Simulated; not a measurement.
# CeNi5, r2SCAN: a self-consistent calculation at fixed positions

Program: an electronic-structure code (development build), plane waves with its own PAW datasets. The cell is strained, with displaced atoms. It was generated, and needn't be a real material.

## Input

Lengths are in Å, energies in eV and positions fractional. Keys for the starting density, mixing and convergence are left out.

```yaml
crystal:
  lattice:
    - [4.82882, -0.08433, 0.076324]
    - [-2.487442, 4.27913, -0.014952]
    - [0.06248, 0.021939, 3.975486]
  atoms:
    - { symbol: Ce, position: [0.958144, 0.009347, 0.999874] }
    - { symbol: Ni, position: [0.304582, 0.65399, 0.017886] }
    - { symbol: Ni, position: [0.662661, 0.336085, 0.980939] }
    - { symbol: Ni, position: [0.506942, 0.997634, 0.447611] }
    - { symbol: Ni, position: [0.479317, 0.479109, 0.487587] }
    - { symbol: Ni, position: [0.97428, 0.488679, 0.516611] }
kpoints:
  mp_grid: { grid: [4, 4, 5], shift: [0.0, 0.5, 0.0] }
magnetization:
  spin_polarized: false
scf:
  occupations: { method: fermi_dirac }
  lower_state_search: standard
hamiltonian:
  pseudopotentials: { kind: paw }
  xc: r2scan
basis:
  ecutwfc: 500
```

## Result

- Free energy: -35817.4537 eV per cell, -5969.5756 eV per atom (its zero depends on the PAW datasets)
- Energy extrapolated to zero smearing: -35817.3392 eV per cell
- Valence electrons: 102
- k-points at the start of the run: 40
- Spin: not polarised

Electrons near each atom are the smooth valence density's integral over a sphere (radii in Å: Ce 1.40, Ni 1.38). The spheres may overlap, only waves up to 11 Å⁻¹ are summed, and the values aren't ionic charges.

| Atom | Electrons |
|---|---|
| Ce 1 | 9.49 |
| Ni 2 | 18.01 |
| Ni 3 | 18.09 |
| Ni 4 | 18.01 |
| Ni 5 | 17.93 |
| Ni 6 | 18.11 |

Long-wave Fourier components of the smooth valence density, as its integral over the cell times exp(-iG·r), in electrons:

| h k l | d, Å | Re | Im |
|---|---|---|---|
| 1 -1 0 | 4.257 | -25.0 | 0.63 |
| 0 1 0 | 4.235 | -25.0 | -3.87 |
| 1 0 0 | 4.131 | -22.0 | 1.63 |
| 0 0 1 | 3.974 | -7.73 | -4.42 |
| 1 -1 1 | 2.937 | 5.80 | 2.92 |
| 0 1 1 | 2.915 | 6.41 | -2.87 |
| 1 0 1 | 2.912 | 2.53 | 5.40 |
| 0 1 -1 | 2.881 | 1.02 | 6.48 |
| 1 -1 -1 | 2.873 | -0.42 | -1.20 |
| 1 0 -1 | 2.818 | 8.14 | -7.42 |
| 1 -2 0 | 2.475 | 15.0 | 4.84 |
| 2 -1 0 | 2.412 | 14.2 | -0.11 |
| 1 1 0 | 2.400 | 14.1 | 4.40 |
| 2 -2 0 | 2.128 | 24.4 | 0.36 |

This state isn't known to be the ground state.
